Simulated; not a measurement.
# BaLa2CoO5, r2SCAN: a self-consistent calculation at fixed positions

Program: an electronic-structure code (development build), plane waves with its own PAW datasets. The cell is a known structure type with other elements put in, at an estimated volume. It was generated, and needn't be a real material.

## Input

Lengths are in Å, energies in eV and positions fractional. Keys for the starting density, mixing and convergence are left out.

```yaml
crystal:
  lattice:
    - [0.0, 6.102832, 0.0]
    - [3.901878, 0.0, 0.0]
    - [1.950939, 3.051416, -6.045452]
  atoms:
    - { symbol: Ba, position: [0.0, 0.0, 0.0] }
    - { symbol: La, position: [0.7031, 0.2031, 0.5938] }
    - { symbol: La, position: [0.2969, 0.7969, 0.4062] }
    - { symbol: Co, position: [0.5, 0.5, 0.0] }
    - { symbol: O, position: [0.5, 0.0, 0.0] }
    - { symbol: O, position: [0.11, 0.354, 0.292] }
    - { symbol: O, position: [0.598, 0.354, 0.292] }
    - { symbol: O, position: [0.89, 0.646, 0.708] }
    - { symbol: O, position: [0.402, 0.646, 0.708] }
kpoints:
  mp_grid: { grid: [4, 5, 3], shift: [0.5, 0.0, 0.5] }
magnetization:
  spin_polarized: false
scf:
  occupations: { method: fermi_dirac }
  lower_state_search: "off"
hamiltonian:
  pseudopotentials: { kind: paw }
  xc: r2scan
basis:
  ecutwfc: 500
```

## Result

- Free energy: -26480.2471 eV per cell, -2942.2497 eV per atom (its zero depends on the PAW datasets)
- Energy extrapolated to zero smearing: -26480.1698 eV per cell
- Valence electrons: 79
- k-points at the start of the run: 30
- Spin: not polarised

Electrons near each atom are the smooth valence density's integral over a sphere (radii in Å: Ba 1.40, La 1.40, Co 1.39, O 0.95). The spheres may overlap, only waves up to 11 Å⁻¹ are summed, and the values aren't ionic charges.

| Atom | Electrons |
|---|---|
| Ba 1 | 7.33 |
| La 2 | 8.27 |
| La 3 | 8.27 |
| Co 4 | 16.64 |
| O 5 | 5.75 |
| O 6 | 5.65 |
| O 7 | 5.65 |
| O 8 | 5.65 |
| O 9 | 5.65 |

Long-wave Fourier components of the smooth valence density, as its integral over the cell times exp(-iG·r), in electrons:

| h k l | d, Å | Re | Im |
|---|---|---|---|
| 0 0 1 | 6.045 | 8.94 | 0.00 |
| 1 0 0 | 5.448 | -19.1 | 0.00 |
| 1 0 1 | 5.448 | -19.1 | 0.00 |
| 0 1 0 | 3.713 | -13.2 | 0.00 |
| 0 1 1 | 3.713 | -13.2 | 0.00 |
| 1 0 -1 | 3.363 | -5.73 | 0.00 |
| 1 0 2 | 3.363 | -5.73 | 0.00 |
| 1 1 1 | 3.287 | 3.43 | 0.00 |
| 1 -1 0 | 3.287 | 3.43 | 0.00 |
| 2 0 1 | 3.051 | 10.5 | 0.00 |
| 0 0 2 | 3.023 | 7.87 | 0.00 |
| 1 1 0 | 2.888 | 17.2 | 0.00 |
| 1 1 2 | 2.888 | 17.2 | 0.00 |
| 1 -1 1 | 2.888 | 17.2 | 0.00 |

This state isn't known to be the ground state.
